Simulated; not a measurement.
# Sr2Co2O6, PBEsol: a self-consistent calculation at fixed positions

Program: an electronic-structure code (development build), plane waves with its own PAW datasets. The cell is a known structure type with other elements put in, then strained and with its atoms displaced. It was generated, and needn't be a real material.

## Input

Lengths are in Å, energies in eV and positions fractional. Keys for the starting density, mixing and convergence are left out.

```yaml
crystal:
  lattice:
    - [2.759593, 1.643839, 4.40339]
    - [-2.752048, 1.670893, 4.388926]
    - [0.027201, -3.160069, 4.340403]
  atoms:
    - { symbol: Sr, position: [0.231201, 0.242388, 0.272348] }
    - { symbol: Sr, position: [0.723835, 0.738584, 0.77758] }
    - { symbol: Co, position: [0.96231, 0.034522, 0.98591] }
    - { symbol: Co, position: [0.524739, 0.471874, 0.536605] }
    - { symbol: O, position: [0.807681, 0.692071, 0.245404] }
    - { symbol: O, position: [0.240559, 0.834167, 0.683914] }
    - { symbol: O, position: [0.686536, 0.240523, 0.829771] }
    - { symbol: O, position: [0.221679, 0.263224, 0.760711] }
    - { symbol: O, position: [0.719682, 0.225285, 0.295044] }
    - { symbol: O, position: [0.318645, 0.747455, 0.244647] }
kpoints:
  mp_grid: { grid: [4, 4, 4], shift: [0.0, 0.0, 0.0] }
magnetization:
  spin_polarized: false
scf:
  occupations: { method: fermi_dirac }
  lower_state_search: "off"
hamiltonian:
  pseudopotentials: { kind: paw }
  xc: pbesol
basis:
  ecutwfc: 420
```

## Result

- Free energy: -20536.1143 eV per cell, -2053.6114 eV per atom (its zero depends on the PAW datasets)
- Energy extrapolated to zero smearing: -20535.9277 eV per cell
- Valence electrons: 90
- k-points at the start of the run: 36
- Spin: not polarised

Electrons near each atom are the smooth valence density's integral over a sphere (radii in Å: Sr 1.40, Co 1.39, O 0.95). The spheres may overlap, only waves up to 11 Å⁻¹ are summed, and the values aren't ionic charges.

| Atom | Electrons |
|---|---|
| Sr 1 | 8.21 |
| Sr 2 | 8.09 |
| Co 3 | 17.70 |
| Co 4 | 17.57 |
| O 5 | 5.56 |
| O 6 | 5.57 |
| O 7 | 5.76 |
| O 8 | 5.58 |
| O 9 | 5.59 |
| O 10 | 5.52 |

Long-wave Fourier components of the smooth valence density, as the integral over the cell of the density times exp(-iG·r), in electrons:

| h k l | d, Å | Re | Im |
|---|---|---|---|
| 0 1 0 | 4.522 | 1.12 | -6.61 |
| 1 0 0 | 4.501 | -2.68 | 5.19 |
| 0 0 1 | 4.488 | 0.13 | 3.52 |
| 1 1 1 | 4.377 | -0.68 | 4.87 |
| 1 1 0 | 3.927 | 24.0 | -2.76 |
| 1 0 1 | 3.864 | 23.4 | 2.65 |
| 0 1 1 | 3.826 | 24.6 | -0.82 |
| 0 1 -1 | 2.786 | 20.8 | -2.20 |
| 1 0 -1 | 2.763 | 22.3 | 6.63 |
| 1 -1 0 | 2.756 | 21.9 | -1.77 |
| 2 1 1 | 2.724 | 23.5 | 4.46 |
| 1 2 1 | 2.719 | 24.1 | -2.20 |
| 1 1 2 | 2.683 | 22.9 | -0.50 |
| 1 1 -1 | 2.378 | -1.13 | -1.83 |

This state isn't known to be the ground state. Spin polarisation was switched off, and a magnetic state may lie much lower.
